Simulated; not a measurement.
# NaF3Ni, HSE06: a self-consistent calculation at fixed positions

Program: an electronic-structure code (development build), plane waves with its own PAW datasets. The cell is a known structure type with other elements put in, then strained and with its atoms displaced. It was generated, and needn't be a real material.

## Input

Lengths are in Å, energies in eV and positions fractional. Keys for the starting density, mixing and convergence are left out.

```yaml
crystal:
  lattice:
    - [3.843989, -0.013553, -0.03225]
    - [-0.013553, 3.84202, 0.060182]
    - [-0.03225, 0.060182, 3.862103]
  atoms:
    - { symbol: Na, position: [0.997326, 0.005061, 0.003558] }
    - { symbol: F, position: [0.009861, 0.522982, 0.513627] }
    - { symbol: F, position: [0.495643, 0.999269, 0.501184] }
    - { symbol: F, position: [0.502178, 0.506105, 0.003758] }
    - { symbol: Ni, position: [0.51064, 0.506391, 0.503034], spin: 2.0 }
kpoints:
  mp_grid: { grid: [5, 5, 5], shift: [0, 0, 0] }
magnetization:
  spin_polarized: true
scf:
  occupations: { method: fermi_dirac, width: 0.0575 }
hamiltonian:
  pseudopotentials: { kind: paw }
  xc: hse06
basis:
  ecutwfc: 420
```

## Result

- Free energy: -9752.6959 eV per cell, -1950.5392 eV per atom (its zero depends on the PAW datasets)
- Energy extrapolated to zero smearing: -9752.6959 eV per cell
- Valence electrons: 48
- k-points at the start of the run: 63
- Spin: collinear
- Total spin moment of the cell: about 2.0 μB

Electrons near each atom are the smooth valence density's integral over a sphere (radii in Å: Na 1.40, F 0.96, Ni 1.38). The spheres may overlap, only waves up to 11 Å⁻¹ are summed, and the values aren't ionic charges. The spin moments are the program's own, from other spheres that don't overlap.

| Atom | Electrons | Spin moment, μB |
|---|---|---|
| Na 1 | 8.13 | 0.00 |
| F 2 | 6.81 | 0.06 |
| F 3 | 6.81 | 0.06 |
| F 4 | 6.81 | 0.06 |
| Ni 5 | 18.22 | 1.74 |

Long-wave Fourier components of the smooth valence density, as the integral over the cell of the density times exp(-iG·r), in electrons:

| h k l | d, Å | Re | Im |
|---|---|---|---|
| 0 0 1 | 3.860 | -13.6 | 0.55 |
| 1 0 0 | 3.844 | -13.6 | 0.64 |
| 0 1 0 | 3.841 | -13.6 | 1.51 |
| 0 1 1 | 2.766 | 13.9 | -1.97 |
| 1 0 -1 | 2.747 | 14.0 | -0.37 |
| 1 -1 0 | 2.726 | 14.0 | -0.47 |
| 1 1 0 | 2.708 | 13.9 | -0.83 |
| 1 0 1 | 2.701 | 13.9 | -0.07 |
| 0 1 -1 | 2.681 | 13.8 | -0.62 |
| 1 -1 -1 | 2.263 | 7.83 | 1.62 |
| 1 1 1 | 2.228 | 7.66 | -0.30 |
| 1 1 -1 | 2.206 | 7.71 | 0.56 |
| 1 -1 1 | 2.192 | 7.65 | 0.72 |
| 0 0 2 | 1.930 | 26.9 | -1.51 |

This state isn't known to be the ground state.
